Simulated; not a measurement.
# N2Bi2F2Ca2, r2SCAN: a self-consistent calculation at fixed positions

Program: an electronic-structure code (development build), plane waves with its own PAW datasets. The cell is a known structure type with other elements put in, at an estimated volume. It was generated, and needn't be a real material.

## Input

Lengths are in Å, energies in eV and positions fractional. Keys for the starting density, mixing and convergence are left out.

```yaml
crystal:
  lattice:
    - [2.704328, 2.704328, 0.0]
    - [2.704328, -2.704328, 0.0]
    - [0.0, 0.0, -13.713363]
  atoms:
    - { symbol: "N", position: [0.25, 0.25, 0.0] }
    - { symbol: "N", position: [0.75, 0.75, 0.0] }
    - { symbol: Bi, position: [0.25, 0.75, 0.9051] }
    - { symbol: Bi, position: [0.75, 0.25, 0.0949] }
    - { symbol: F, position: [0.25, 0.25, 0.5] }
    - { symbol: F, position: [0.75, 0.75, 0.5] }
    - { symbol: Ca, position: [0.25, 0.75, 0.5994] }
    - { symbol: Ca, position: [0.75, 0.25, 0.4006] }
kpoints:
  mp_grid: { grid: [5, 5, 2], shift: [0.5, 0.5, 0.5] }
magnetization:
  spin_polarized: false
scf:
  occupations: { method: gaussian, width: 0.0535 }
  lower_state_search: "off"
hamiltonian:
  pseudopotentials: { kind: paw }
  xc: r2scan
basis:
  ecutwfc: 500
```

## Result

- Free energy: -30857.0639 eV per cell, -3857.1330 eV per atom (its zero depends on the PAW datasets)
- Energy extrapolated to zero smearing: -30857.0614 eV per cell
- Valence electrons: 74
- k-points at the start of the run: 6
- Spin: not polarised

Electrons near each atom are the smooth valence density's integral over a sphere (radii in Å: N 1.02, Bi 1.40, F 0.96, Ca 1.40). The spheres may overlap, only waves up to 11 Å⁻¹ are summed, and the values aren't ionic charges.

| Atom | Electrons |
|---|---|
| N 1 | 4.79 |
| N 2 | 4.79 |
| Bi 3 | 12.82 |
| Bi 4 | 12.82 |
| F 5 | 6.77 |
| F 6 | 6.77 |
| Ca 7 | 8.37 |
| Ca 8 | 8.37 |

Long-wave Fourier components of the smooth valence density, as its integral over the cell times exp(-iG·r), in electrons:

| h k l | d, Å | Re | Im |
|---|---|---|---|
| 0 0 1 | 13.713 | 4.39 | 0.00 |
| 0 0 2 | 6.857 | 37.7 | 0.00 |
| 0 0 3 | 4.571 | -4.43 | 0.00 |
| 0 1 1 | 3.684 | -18.1 | 0.00 |
| 0 1 -1 | 3.684 | 18.1 | 0.00 |
| 1 0 1 | 3.684 | 18.1 | 0.00 |
| 1 0 -1 | 3.684 | -18.1 | 0.00 |
| 0 0 4 | 3.428 | -3.32 | 0.00 |
| 0 1 2 | 3.340 | -4.96 | 0.00 |
| 0 1 -2 | 3.340 | 4.96 | 0.00 |
| 1 0 2 | 3.340 | 4.96 | 0.00 |
| 1 0 -2 | 3.340 | -4.96 | 0.00 |
| 0 1 3 | 2.933 | -25.5 | 0.00 |
| 0 1 -3 | 2.933 | 25.5 | 0.00 |

This state isn't known to be the ground state.
